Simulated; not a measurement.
# P2Cu2Hf, HSE06: a self-consistent calculation at fixed positions

Program: an electronic-structure code (development build), plane waves with its own PAW datasets. The cell is a known structure type with other elements put in, at an estimated volume. It was generated, and needn't be a real material.

## Input

Lengths are in Å, energies in eV and positions fractional. Keys for the starting density, mixing and convergence are left out.

```yaml
crystal:
  lattice:
    - [1.923162, 3.331014, 0.0]
    - [-1.923162, 3.331014, 0.0]
    - [0.0, 0.0, 6.177226]
  atoms:
    - { symbol: P, position: [0.3333, 0.3334, 0.2645] }
    - { symbol: P, position: [0.6667, 0.6666, 0.7355] }
    - { symbol: Cu, position: [0.3333, 0.3334, 0.637] }
    - { symbol: Cu, position: [0.6667, 0.6666, 0.363] }
    - { symbol: Hf, position: [0.0, 0.0, 0.0] }
kpoints:
  mp_grid: { grid: [3, 3, 2], shift: [0, 0, 0] }
magnetization:
  spin_polarized: false
scf:
  occupations: { method: fermi_dirac }
hamiltonian:
  pseudopotentials: { kind: paw }
  xc: hse06
basis:
  ecutwfc: 420
```

## Result

The hybrid ran on the mesh above. Its free energy and density were then corrected to a 5×5×3 mesh, by adding the change that a PBE run showed between the two meshes.

- Free energy: -30485.4571 eV per cell, -6097.0914 eV per atom (its zero depends on the PAW datasets)
- Valence electrons: 74
- k-points at the start of the run: 8
- Spin: not polarised

Electrons near each atom are the smooth valence density's integral over a sphere (radii in Å: P 1.39, Cu 1.40, Hf 1.40). The spheres may overlap, only waves up to 11 Å⁻¹ are summed, and the values aren't ionic charges.

| Atom | Electrons |
|---|---|
| P 1 | 4.91 |
| P 2 | 4.91 |
| Cu 3 | 18.99 |
| Cu 4 | 18.99 |
| Hf 5 | 23.79 |

Long-wave Fourier components of the smooth valence density, as its integral over the cell times exp(-iG·r), in electrons:

| h k l | d, Å | Re | Im |
|---|---|---|---|
| 0 0 1 | 6.177 | -0.63 | 0.00 |
| 0 1 0 | 3.331 | 0.94 | 0.00 |
| 1 0 0 | 3.331 | 0.96 | 0.00 |
| 1 1 0 | 3.331 | 0.96 | 0.00 |
| 0 0 2 | 3.089 | 9.40 | 0.00 |
| 0 1 1 | 2.932 | 42.6 | 0.00 |
| 0 1 -1 | 2.932 | 10.5 | 0.00 |
| 1 0 1 | 2.932 | 42.6 | 0.00 |
| 1 0 -1 | 2.932 | 10.5 | 0.00 |
| 1 1 1 | 2.932 | 10.5 | 0.00 |
| 1 1 -1 | 2.932 | 42.6 | 0.00 |
| 0 1 2 | 2.265 | -4.80 | 0.00 |
| 0 1 -2 | 2.265 | 37.6 | 0.00 |
| 1 0 2 | 2.265 | -4.82 | 0.00 |

This state isn't known to be the ground state.
